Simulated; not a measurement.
# K2LiAlF6, r2SCANh: a self-consistent calculation at fixed positions

Program: an electronic-structure code (development build), plane waves with its own PAW datasets. The cell is strained, with displaced atoms. It was generated, and needn't be a real material.

## Input

Lengths are in Å, energies in eV and positions fractional. Keys for the starting density, mixing and convergence are left out.

```yaml
crystal:
  lattice:
    - [0.063637, 3.968418, 3.994663]
    - [4.058385, 0.02919, 4.02911]
    - [4.080509, 4.024989, 0.007066]
  atoms:
    - { symbol: K, position: [0.185029, 0.239445, 0.305739] }
    - { symbol: K, position: [0.735802, 0.720271, 0.764849] }
    - { symbol: Li, position: [0.528679, 0.48754, 0.501611] }
    - { symbol: Al, position: [0.001876, 0.978185, 0.99322] }
    - { symbol: F, position: [0.759905, 0.195998, 0.215953] }
    - { symbol: F, position: [0.205251, 0.770694, 0.263685] }
    - { symbol: F, position: [0.207832, 0.7456, 0.777166] }
    - { symbol: F, position: [0.737149, 0.279566, 0.761825] }
    - { symbol: F, position: [0.262746, 0.255573, 0.712892] }
    - { symbol: F, position: [0.773884, 0.756402, 0.241007] }
kpoints:
  mp_grid: { grid: [2, 2, 2], shift: [0, 0, 0] }
magnetization:
  spin_polarized: false
scf:
  occupations: { method: gaussian, width: 0.0189 }
hamiltonian:
  pseudopotentials: { kind: paw }
  xc: r2scanh
basis:
  ecutwfc: 500
```

## Result

The hybrid ran on the mesh above. Its free energy and density were then corrected to a 4×4×4 mesh, by adding the change that an r2SCAN run showed between the two meshes.

- Free energy: -8703.9962 eV per cell, -870.3996 eV per atom (its zero depends on the PAW datasets)
- Valence electrons: 66
- k-points at the start of the run: 8
- Spin: not polarised

Electrons near each atom are the smooth valence density's integral over a sphere (radii in Å: K 1.40, Li 1.40, Al 1.40, F 0.96). The spheres may overlap, only waves up to 11 Å⁻¹ are summed, and the values aren't ionic charges.

| Atom | Electrons |
|---|---|
| K 1 | 7.87 |
| K 2 | 7.86 |
| Li 3 | 3.18 |
| Al 4 | 3.68 |
| F 5 | 6.81 |
| F 6 | 6.77 |
| F 7 | 6.79 |
| F 8 | 6.78 |
| F 9 | 6.74 |
| F 10 | 6.81 |

Long-wave Fourier components of the smooth valence density, as its integral over the cell times exp(-iG·r), in electrons:

| h k l | d, Å | Re | Im |
|---|---|---|---|
| 1 1 1 | 4.667 | 4.85 | 1.05 |
| 0 0 1 | 4.657 | -1.46 | 0.32 |
| 0 1 0 | 4.622 | -0.20 | 0.25 |
| 1 0 0 | 4.570 | 4.85 | 1.30 |
| 0 1 1 | 4.037 | 3.75 | -2.56 |
| 1 1 0 | 4.008 | 3.35 | 1.06 |
| 1 0 1 | 3.981 | 2.81 | -0.07 |
| 1 1 2 | 2.865 | 1.87 | -1.19 |
| 1 2 1 | 2.859 | 2.01 | -3.91 |
| 0 1 -1 | 2.835 | 0.32 | 8.04 |
| 1 0 -1 | 2.829 | 0.10 | 8.64 |
| 2 1 1 | 2.815 | -0.41 | 7.52 |
| 1 -1 0 | 2.805 | 1.62 | -2.92 |
| 1 2 2 | 2.450 | -4.29 | -2.61 |

This state isn't known to be the ground state.
